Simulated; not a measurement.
# Yb2Si4, a composed functional: a self-consistent calculation at fixed positions

Program: an electronic-structure code (development build), plane waves with its own PAW datasets. The cell is a slab in vacuum. It was generated, and needn't be a real material.

## Input

Lengths are in Å, energies in eV and positions fractional. Keys for the starting density, mixing and convergence are left out.

```yaml
crystal:
  lattice:
    - [3.774325, 0.0, 0.0]
    - [1.88711, 3.268363, 0.0]
    - [0.0, 0.0, 20.195572]
  atoms:
    - { symbol: Yb, position: [0.998308, 0.01861, 0.151445], spin: 1.0 }
    - { symbol: Yb, position: [0.057956, 0.014884, 0.353657], spin: 1.0 }
    - { symbol: Si, position: [0.309548, 0.306755, 0.053466] }
    - { symbol: Si, position: [0.345043, 0.343025, 0.255381] }
    - { symbol: Si, position: [0.604365, 0.72032, 0.047656] }
    - { symbol: Si, position: [0.732281, 0.615742, 0.261494] }
kpoints:
  mp_grid: { grid: [6, 6, 1], shift: [0.0, 0.0, 0.0] }
magnetization:
  spin_polarized: true
scf:
  occupations: { method: fermi_dirac }
hamiltonian:
  pseudopotentials: { kind: paw }
  xc:
    exchange: { pbe: { weight: 1.0, kappa: 0.736, mu: 0.2348 } }
    correlation: { pbe: { weight: 1.0, beta: 0.0586 } }
basis:
  ecutwfc: 420
```

## Result

- Free energy: -30187.9070 eV per cell, -5031.3178 eV per atom (its zero depends on the PAW datasets)
- Energy extrapolated to zero smearing: -30187.8213 eV per cell
- Valence electrons: 64
- k-points at the start of the run: 20
- Spin: collinear, with every site's spin moment under 0.01 μB

Electrons near each atom are the smooth valence density's integral over a sphere (radii in Å: Yb 1.40, Si 1.40). The spheres may overlap, only waves up to 11 Å⁻¹ are summed, and the values aren't ionic charges.

| Atom | Electrons |
|---|---|
| Yb 1 | 22.20 |
| Yb 2 | 22.16 |
| Si 3 | 3.96 |
| Si 4 | 4.09 |
| Si 5 | 3.92 |
| Si 6 | 4.11 |

Long-wave Fourier components of the smooth valence density, as its integral over the cell times exp(-iG·r), in electrons:

| h k l | d, Å | Re | Im |
|---|---|---|---|
| 0 0 1 | 20.196 | 6.39 | -48.4 |
| 0 0 2 | 10.098 | -15.0 | -3.08 |
| 0 0 3 | 6.732 | 3.92 | -13.1 |
| 0 0 4 | 5.049 | -27.2 | -3.95 |
| 0 0 5 | 4.039 | 1.68 | 30.2 |
| 0 0 6 | 3.366 | 23.8 | -4.37 |
| 1 0 0 | 3.269 | 30.8 | -6.18 |
| 1 1 0 | 3.269 | 29.5 | -9.61 |
| 0 1 0 | 3.268 | 31.7 | -3.83 |
| 1 0 1 | 3.227 | -5.86 | -22.0 |
| 1 0 -1 | 3.227 | 3.48 | 28.6 |
| 1 1 1 | 3.227 | -8.30 | -21.0 |
| 1 1 -1 | 3.227 | 6.55 | 27.4 |
| 0 1 1 | 3.226 | -4.10 | -25.5 |

This state isn't known to be the ground state.
